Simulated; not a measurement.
# Nb4H7Al, PBE: a self-consistent calculation at fixed positions

Program: an electronic-structure code (development build), plane waves with its own PAW datasets. The cell is a crystal's, with a point defect. It was generated, and needn't be a real material.

## Input

Lengths are in Å, energies in eV and positions fractional. Keys for the starting density, mixing and convergence are left out.

```yaml
crystal:
  lattice:
    - [-2.330366, -0.06986, 2.286472]
    - [2.347565, -4.669269, 2.443391]
    - [2.556625, 4.738609, 2.373011]
  atoms:
    - { symbol: Nb, position: [0.038432, 0.010094, 0.007031] }
    - { symbol: Nb, position: [0.967466, 0.489387, 0.528731] }
    - { symbol: Nb, position: [0.495691, 0.011625, 0.494585] }
    - { symbol: Nb, position: [0.473125, 0.506004, 0.004757] }
    - { symbol: H, position: [0.072498, 0.128622, 0.362623] }
    - { symbol: H, position: [0.994417, 0.633713, 0.861116] }
    - { symbol: H, position: [0.530418, 0.124522, 0.929569] }
    - { symbol: H, position: [0.486392, 0.566333, 0.366649] }
    - { symbol: H, position: [0.057836, 0.387706, 0.121334] }
    - { symbol: Al, position: [0.036345, 0.878964, 0.678803] }
    - { symbol: H, position: [0.527431, 0.416983, 0.663256] }
    - { symbol: H, position: [0.447367, 0.829659, 0.122575] }
kpoints:
  mp_grid: { grid: [6, 4, 3], shift: [0.0, 0.5, 0.5] }
magnetization:
  spin_polarized: false
scf:
  occupations: { method: fermi_dirac }
  lower_state_search: "off"
hamiltonian:
  pseudopotentials: { kind: paw }
  xc: pbe
basis:
  ecutwfc: 420
```

## Result

- Free energy: -18848.7235 eV per cell, -1570.7270 eV per atom (its zero depends on the PAW datasets)
- Energy extrapolated to zero smearing: -18848.6409 eV per cell
- Valence electrons: 62
- k-points at the start of the run: 36
- Spin: not polarised

Electrons near each atom are the smooth valence density's integral over a sphere (radii in Å: Nb 1.40, H 0.66, Al 1.40). The spheres may overlap, only waves up to 11 Å⁻¹ are summed, and the values aren't ionic charges.

| Atom | Electrons |
|---|---|
| Nb 1 | 11.97 |
| Nb 2 | 11.71 |
| Nb 3 | 11.73 |
| Nb 4 | 11.46 |
| H 5 | 0.74 |
| H 6 | 0.73 |
| H 7 | 0.73 |
| H 8 | 0.69 |
| H 9 | 0.72 |
| Al 10 | 4.83 |
| H 11 | 0.76 |
| H 12 | 0.75 |

Long-wave Fourier components of the smooth valence density, as its integral over the cell times exp(-iG·r), in electrons:

| h k l | d, Å | Re | Im |
|---|---|---|---|
| 0 0 1 | 5.601 | 0.29 | 1.86 |
| 0 1 0 | 5.495 | 0.33 | -0.86 |
| 0 1 -1 | 4.700 | 0.77 | 2.61 |
| 0 1 1 | 3.436 | -0.42 | -0.67 |
| 1 0 0 | 3.262 | -0.10 | -2.54 |
| 0 1 -2 | 2.873 | 0.70 | -4.21 |
| 1 0 -1 | 2.869 | 1.18 | -5.30 |
| 0 2 -1 | 2.830 | -0.02 | -1.74 |
| 1 1 0 | 2.818 | 0.23 | -2.74 |
| 0 0 2 | 2.800 | 24.2 | -2.55 |
| 1 -1 0 | 2.792 | 0.11 | -1.51 |
| 1 0 1 | 2.771 | -0.75 | -2.27 |
| 0 2 0 | 2.748 | 24.7 | -1.59 |
| 1 1 -1 | 2.734 | 23.4 | 1.82 |

This state isn't known to be the ground state.
